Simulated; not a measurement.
# Cs2Te2Ag2Cl2, a composed functional: a self-consistent calculation at fixed positions

Program: an electronic-structure code (development build), plane waves with its own PAW datasets. The cell is a known structure type with other elements put in, then strained and with its atoms displaced. It was generated, and needn't be a real material.

## Input

Lengths are in Å, energies in eV and positions fractional. Keys for the starting density, mixing and convergence are left out.

```yaml
crystal:
  lattice:
    - [4.793512, 0.077879, -0.011481]
    - [2.270525, -7.869976, -0.049651]
    - [0.018153, -0.042832, -7.659187]
  atoms:
    - { symbol: Cs, position: [0.363357, 0.195711, 0.246363] }
    - { symbol: Cs, position: [0.615181, 0.819785, 0.692115] }
    - { symbol: Te, position: [0.321635, 0.39726, 0.714371] }
    - { symbol: Te, position: [0.666758, 0.619478, 0.244042] }
    - { symbol: Ag, position: [0.789536, 0.239675, 0.753035] }
    - { symbol: Ag, position: [0.112884, 0.772102, 0.25072] }
    - { symbol: Cl, position: [0.955245, 0.017405, 0.485058] }
    - { symbol: Cl, position: [0.058792, 0.001711, 0.983605] }
kpoints:
  mp_grid: { grid: [2, 1, 1], shift: [0, 0, 0] }
magnetization:
  spin_polarized: false
scf:
  occupations: { method: fermi_dirac }
hamiltonian:
  pseudopotentials: { kind: paw }
  xc: { preset: r2scan0, exx: 0.352 }
basis:
  ecutwfc: 500
```

## Result

The hybrid ran on the mesh above. Its free energy and density were then corrected to a 4×3×3 mesh, by adding the change that an r2SCAN run showed between the two meshes.

- Free energy: -42741.0745 eV per cell, -5342.6343 eV per atom (its zero depends on the PAW datasets)
- Valence electrons: 102
- k-points at the start of the run: 2
- Spin: not polarised

Electrons near each atom are the smooth valence density's integral over a sphere (radii in Å: Cs 1.40, Te 1.40, Ag 1.40, Cl 1.28). The spheres may overlap, only waves up to 11 Å⁻¹ are summed, and the values aren't ionic charges.

| Atom | Electrons |
|---|---|
| Cs 1 | 6.69 |
| Cs 2 | 6.70 |
| Te 3 | 14.17 |
| Te 4 | 14.05 |
| Ag 5 | 18.18 |
| Ag 6 | 18.02 |
| Cl 7 | 6.28 |
| Cl 8 | 6.23 |

Long-wave Fourier components of the smooth valence density, as its integral over the cell times exp(-iG·r), in electrons:

| h k l | d, Å | Re | Im |
|---|---|---|---|
| 0 1 0 | 7.905 | -0.42 | 0.02 |
| 0 0 1 | 7.659 | -4.87 | -0.80 |
| 0 1 1 | 5.532 | 40.0 | -1.21 |
| 0 1 -1 | 5.470 | -37.6 | 1.63 |
| 1 0 0 | 4.627 | 6.57 | 3.64 |
| 1 1 0 | 4.545 | 22.2 | 6.37 |
| 1 0 1 | 3.963 | -8.03 | -8.18 |
| 1 0 -1 | 3.958 | 11.9 | 5.78 |
| 0 2 0 | 3.953 | -22.0 | 1.23 |
| 1 1 1 | 3.922 | -4.40 | -0.66 |
| 1 1 -1 | 3.895 | 7.79 | -9.04 |
| 0 0 2 | 3.829 | -48.9 | -6.29 |
| 1 -1 0 | 3.604 | 10.1 | -5.38 |
| 0 2 1 | 3.529 | -20.3 | -0.53 |

This state isn't known to be the ground state.
